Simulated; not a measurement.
# V4Zr2, a composed functional: a self-consistent calculation at fixed positions

Program: an electronic-structure code (development build), plane waves with its own PAW datasets. The cell is strained, with displaced atoms. It was generated, and needn't be a real material.

## Input

Lengths are in Å, energies in eV and positions fractional. Keys for the starting density, mixing and convergence are left out.

```yaml
crystal:
  lattice:
    - [-0.069705, 3.611616, 3.739149]
    - [3.614488, 0.009781, 3.659663]
    - [3.591712, 3.509354, 0.032557]
  atoms:
    - { symbol: V, position: [0.629634, 0.623606, 0.632282] }
    - { symbol: V, position: [0.146505, 0.605488, 0.618087] }
    - { symbol: V, position: [0.618137, 0.64017, 0.129262] }
    - { symbol: V, position: [0.630366, 0.114617, 0.612123] }
    - { symbol: Zr, position: [0.994829, 0.009302, 0.993594] }
    - { symbol: Zr, position: [0.246452, 0.260677, 0.252148] }
kpoints:
  mp_grid: { grid: [3, 3, 3], shift: [0, 0, 0] }
magnetization:
  spin_polarized: false
scf:
  occupations: { method: fermi_dirac }
hamiltonian:
  pseudopotentials: { kind: paw }
  xc: { exchange: pbesol, correlation: pbesol, exx: { coeff: 0.372 } }
basis:
  ecutwfc: 420
```

## Result

The hybrid ran on the mesh above. Its free energy and density were then corrected to a 4×4×5 mesh, by adding the change that a PBEsol run showed between the two meshes.

- Free energy: -19888.1920 eV per cell, -3314.6987 eV per atom (its zero depends on the PAW datasets)
- Valence electrons: 76
- k-points at the start of the run: 14
- Spin: not polarised

Electrons near each atom are the smooth valence density's integral over a sphere (radii in Å: V 1.40, Zr 1.40). The spheres may overlap, only waves up to 11 Å⁻¹ are summed, and the values aren't ionic charges.

| Atom | Electrons |
|---|---|
| V 1 | 12.54 |
| V 2 | 12.51 |
| V 3 | 12.55 |
| V 4 | 12.55 |
| Zr 5 | 10.12 |
| Zr 6 | 10.13 |

Long-wave Fourier components of the smooth valence density, as its integral over the cell times exp(-iG·r), in electrons:

| h k l | d, Å | Re | Im |
|---|---|---|---|
| 1 0 0 | 4.282 | -7.05 | 5.76 |
| 1 1 1 | 4.173 | -4.78 | -7.08 |
| 0 1 0 | 4.160 | -6.55 | 5.97 |
| 0 0 1 | 4.122 | -7.12 | 5.78 |
| 1 1 0 | 3.682 | -0.90 | 0.17 |
| 0 1 1 | 3.637 | 1.03 | 0.41 |
| 1 0 1 | 3.554 | 0.44 | 0.43 |
| 1 0 -1 | 2.603 | 9.87 | 0.19 |
| 2 1 1 | 2.597 | 9.81 | 1.82 |
| 1 -1 0 | 2.575 | 9.82 | 4.15 |
| 1 2 1 | 2.572 | 9.53 | -1.84 |
| 0 1 -1 | 2.518 | 9.30 | 0.87 |
| 1 1 2 | 2.510 | 9.24 | 3.35 |
| 2 1 0 | 2.243 | 13.7 | 11.8 |

This state isn't known to be the ground state.
